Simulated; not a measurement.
# O8Fe4Mn2, PBE +U: a self-consistent calculation at fixed positions

Program: an electronic-structure code (development build), plane waves with its own PAW datasets. The cell is strained, with displaced atoms. It was generated, and needn't be a real material.

## Input

Lengths are in Å, energies in eV and positions fractional. Keys for the starting density, mixing and convergence are left out.

```yaml
crystal:
  lattice:
    - [-0.025633, 4.26726, 4.304859]
    - [4.298855, -0.022367, 4.301592]
    - [4.270241, 4.235379, 0.006248]
  atoms:
    - { symbol: O, position: [0.256586, 0.258143, 0.28005] }
    - { symbol: O, position: [0.273003, 0.7617, 0.717618] }
    - { symbol: O, position: [0.247837, 0.276647, 0.709546] }
    - { symbol: O, position: [0.737975, 0.292175, 0.718477] }
    - { symbol: O, position: [0.707706, 0.272798, 0.259369] }
    - { symbol: O, position: [0.734993, 0.737651, 0.723343] }
    - { symbol: O, position: [0.281266, 0.696497, 0.266051] }
    - { symbol: O, position: [0.737882, 0.731271, 0.28418] }
    - { symbol: Fe, position: [0.502025, 0.5044, 0.482539] }
    - { symbol: Fe, position: [0.996441, 0.51813, 0.499737] }
    - { symbol: Fe, position: [0.509485, 0.49664, 0.995182] }
    - { symbol: Fe, position: [0.502059, 0.993061, 0.505978] }
    - { symbol: Mn, position: [0.123207, 0.133551, 0.118859] }
    - { symbol: Mn, position: [0.879659, 0.866714, 0.871408] }
kpoints:
  mp_grid: { grid: [4, 4, 4], shift: [0.5, 0.0, 0.5] }
magnetization:
  spin_polarized: true
scf:
  occupations: { method: fermi_dirac, width: 0.0319 }
hamiltonian:
  pseudopotentials: { kind: paw }
  xc: pbe
  hubbard:
    projectors: all-electron-ortho-atomic
    sites: [{ species: Fe, l: d, u_eff: 4.75 }]
basis:
  ecutwfc: 420
```

## Result

- Free energy: -30249.4036 eV per cell, -2160.6717 eV per atom (its zero depends on the PAW datasets)
- Energy extrapolated to zero smearing: -30249.4036 eV per cell
- Valence electrons: 142
- k-points at the start of the run: 32
- Spin: collinear
- Total spin moment of the cell: about 10.0 μB

Electrons near each atom are the smooth valence density's integral over a sphere (radii in Å: O 0.95, Fe 1.40, Mn 1.40). The spheres may overlap, only waves up to 11 Å⁻¹ are summed, and the values aren't ionic charges. The spin moments are the program's own, from other spheres that don't overlap.

| Atom | Electrons | Spin moment, μB |
|---|---|---|
| O 1 | 5.71 | 0.22 |
| O 2 | 5.72 | 0.20 |
| O 3 | 5.73 | 0.21 |
| O 4 | 5.70 | 0.22 |
| O 5 | 5.75 | 0.23 |
| O 6 | 5.80 | 0.22 |
| O 7 | 5.77 | 0.23 |
| O 8 | 5.74 | 0.21 |
| Fe 9 | 16.02 | 3.77 |
| Fe 10 | 15.89 | 3.83 |
| Fe 11 | 15.59 | 3.85 |
| Fe 12 | 15.77 | 3.81 |
| Mn 13 | 14.24 | -3.77 |
| Mn 14 | 14.37 | -3.67 |

Long-wave Fourier components of the smooth valence density, as the integral over the cell of the density times exp(-iG·r), in electrons:

| h k l | d, Å | Re | Im |
|---|---|---|---|
| 1 0 0 | 4.973 | -13.7 | 1.18 |
| 0 1 0 | 4.968 | -16.1 | 2.12 |
| 1 1 1 | 4.933 | 13.4 | -2.53 |
| 0 0 1 | 4.924 | -16.6 | -0.25 |
| 1 1 0 | 4.300 | -0.79 | -1.63 |
| 0 1 1 | 4.297 | -0.91 | 0.02 |
| 1 0 1 | 4.262 | 1.01 | 2.73 |
| 1 -1 0 | 3.046 | 22.0 | -1.74 |
| 1 2 1 | 3.041 | -21.5 | 4.12 |
| 1 0 -1 | 3.038 | 21.5 | -1.94 |
| 2 1 1 | 3.030 | -21.6 | 1.42 |
| 0 1 -1 | 3.024 | 21.8 | -5.22 |
| 1 1 2 | 3.007 | -22.0 | 1.80 |
| 1 -1 -1 | 2.599 | 31.0 | 1.02 |

This state isn't known to be the ground state.
